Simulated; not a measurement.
# Ge2O6Li4, PBE with spin-orbit coupling: a self-consistent calculation at fixed positions

Program: an electronic-structure code (development build), plane waves with its own PAW datasets. The cell is strained, with displaced atoms. It was generated, and needn't be a real material.

## Input

Lengths are in Å, energies in eV and positions fractional. Keys for the starting density, mixing and convergence are left out.

```yaml
crystal:
  lattice:
    - [-0.022136, 5.311228, -0.006291]
    - [4.734423, -2.675069, 0.011158]
    - [-0.008056, 0.005559, -4.712387]
  atoms:
    - { symbol: Ge, position: [0.182074, 0.997493, 0.486036] }
    - { symbol: Ge, position: [0.833199, 0.990755, 0.028268] }
    - { symbol: O, position: [0.153271, 0.006781, 0.1279] }
    - { symbol: O, position: [0.858106, 0.958886, 0.625766] }
    - { symbol: Li, position: [0.524189, 0.384721, 0.97288] }
    - { symbol: Li, position: [0.504586, 0.643519, 0.463577] }
    - { symbol: Li, position: [0.18314, 0.675813, 0.000991] }
    - { symbol: Li, position: [0.860394, 0.372421, 0.515325] }
    - { symbol: O, position: [0.506633, 0.325256, 0.586857] }
    - { symbol: O, position: [0.547644, 0.691841, 0.100141] }
    - { symbol: O, position: [0.141728, 0.69236, 0.609005] }
    - { symbol: O, position: [0.830725, 0.324622, 0.108808] }
kpoints:
  mp_grid: { grid: [4, 4, 4], shift: [0.5, 0.0, 0.0] }
magnetization:
  noncollinear: true
  spin_orbit: true
scf:
  occupations: { method: fermi_dirac, width: 0.0365 }
hamiltonian:
  pseudopotentials: { kind: paw_fr }
  xc: pbe
basis:
  ecutwfc: 420
```

## Result

- Free energy: -12820.0655 eV per cell, -1068.3388 eV per atom (its zero depends on the PAW datasets)
- Energy extrapolated to zero smearing: -12820.0655 eV per cell
- Valence electrons: 76
- k-points at the start of the run: 32
- Spin: spinor wavefunctions, with every site's spin moment under 0.01 μB

Electrons near each atom are the smooth valence density's integral over a sphere (radii in Å: Ge 1.40, O 0.95, Li 1.40). The spheres may overlap, only waves up to 11 Å⁻¹ are summed, and the values aren't ionic charges.

| Atom | Electrons |
|---|---|
| Ge 1 | 15.42 |
| Ge 2 | 15.07 |
| O 3 | 5.95 |
| O 4 | 5.81 |
| Li 5 | 4.38 |
| Li 6 | 4.33 |
| Li 7 | 3.84 |
| Li 8 | 4.51 |
| O 9 | 5.75 |
| O 10 | 5.94 |
| O 11 | 5.87 |
| O 12 | 5.68 |

Long-wave Fourier components of the smooth valence density, as the integral over the cell of the density times exp(-iG·r), in electrons:

| h k l | d, Å | Re | Im |
|---|---|---|---|
| 0 1 0 | 4.723 | 18.7 | 3.13 |
| 0 0 1 | 4.712 | -0.50 | -3.30 |
| 1 -1 0 | 4.646 | 11.7 | -4.30 |
| 1 0 0 | 4.613 | 10.0 | 1.78 |
| 0 1 -1 | 3.342 | 1.16 | 2.98 |
| 0 1 1 | 3.330 | -0.62 | -2.43 |
| 1 -1 1 | 3.315 | 3.42 | 16.6 |
| 1 -1 -1 | 3.302 | -1.00 | 19.6 |
| 1 0 1 | 3.297 | 0.85 | 16.1 |
| 1 0 -1 | 3.296 | -0.94 | 16.4 |
| 1 -2 0 | 2.719 | 25.0 | -2.33 |
| 1 1 0 | 2.699 | 22.7 | -1.02 |
| 2 -1 0 | 2.655 | -25.6 | 2.10 |
| 0 2 0 | 2.362 | 12.0 | 4.09 |

This state isn't known to be the ground state.
